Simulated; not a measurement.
# Li2GeTeO6S, PBE with spin-orbit coupling: a self-consistent calculation at fixed positions

Program: an electronic-structure code (development build), plane waves with its own PAW datasets. The cell is a crystal's, with a point defect. It was generated, and needn't be a real material.

## Input

Lengths are in Å, energies in eV and positions fractional. Keys for the starting density, mixing and convergence are left out.

```yaml
crystal:
  lattice:
    - [2.781581, 4.761061, 0.047074]
    - [-2.652752, 4.686681, 0.007716]
    - [-0.0053, -3.118993, 5.131007]
  atoms:
    - { symbol: Li, position: [0.296334, 0.296563, 0.904244] }
    - { symbol: Li, position: [0.032639, 0.042893, 0.090659] }
    - { symbol: Ge, position: [0.499524, 0.513798, 0.50342] }
    - { symbol: Te, position: [0.825464, 0.837686, 0.493042] }
    - { symbol: O, position: [0.885967, 0.593744, 0.714439] }
    - { symbol: O, position: [0.238107, 0.859583, 0.729689] }
    - { symbol: O, position: [0.603413, 0.245413, 0.720139] }
    - { symbol: O, position: [0.102189, 0.462363, 0.27631] }
    - { symbol: O, position: [0.726617, 0.109153, 0.276395] }
    - { symbol: O, position: [0.44777, 0.713431, 0.2701] }
    - { symbol: S, position: [0.599639, 0.565152, 0.975843] }
kpoints:
  mp_grid: { grid: [4, 4, 4], shift: [0.5, 0.0, 0.0] }
magnetization:
  noncollinear: true
  spin_orbit: true
scf:
  occupations: { method: fermi_dirac }
hamiltonian:
  pseudopotentials: { kind: paw_fr }
  xc: pbe
total_charge: 2
basis:
  ecutwfc: 420
```

## Result

- Free energy: -16002.7768 eV per cell, -1454.7979 eV per atom (its zero depends on the PAW datasets)
- Energy extrapolated to zero smearing: -16002.7230 eV per cell
- Valence electrons: 76
- k-points at the start of the run: 32
- Spin: spinor wavefunctions, with every site's spin moment under 0.01 μB

Electrons near each atom are the smooth valence density's integral over a sphere (radii in Å: Li 1.40, Ge 1.40, Te 1.40, O 0.95, S 1.32). The spheres may overlap, only waves up to 11 Å⁻¹ are summed, and the values aren't ionic charges.

| Atom | Electrons |
|---|---|
| Li 1 | 2.60 |
| Li 2 | 2.58 |
| Ge 3 | 13.19 |
| Te 4 | 14.17 |
| O 5 | 5.51 |
| O 6 | 5.53 |
| O 7 | 5.72 |
| O 8 | 5.52 |
| O 9 | 5.51 |
| O 10 | 5.58 |
| S 11 | 5.41 |

Long-wave Fourier components of the smooth valence density, as its integral over the cell times exp(-iG·r), in electrons:

| h k l | d, Å | Re | Im |
|---|---|---|---|
| 0 0 1 | 5.149 | -21.7 | 0.22 |
| 1 0 0 | 4.577 | -8.62 | 12.0 |
| 1 1 -1 | 4.502 | -4.40 | -13.2 |
| 0 1 0 | 4.449 | -10.1 | 12.1 |
| 1 1 0 | 4.049 | 9.32 | 8.52 |
| 1 0 -1 | 4.023 | 3.83 | -9.95 |
| 0 1 -1 | 3.998 | 4.08 | -10.1 |
| 1 0 1 | 3.027 | 4.52 | -9.79 |
| 1 1 -2 | 2.973 | 5.70 | 6.34 |
| 0 1 1 | 2.962 | 4.09 | -10.2 |
| 2 1 -1 | 2.757 | 9.02 | 1.45 |
| 1 -1 0 | 2.716 | 10.1 | 1.19 |
| 1 2 -1 | 2.692 | 10.6 | 0.08 |
| 1 1 1 | 2.599 | -2.81 | -8.14 |

This state isn't known to be the ground state.
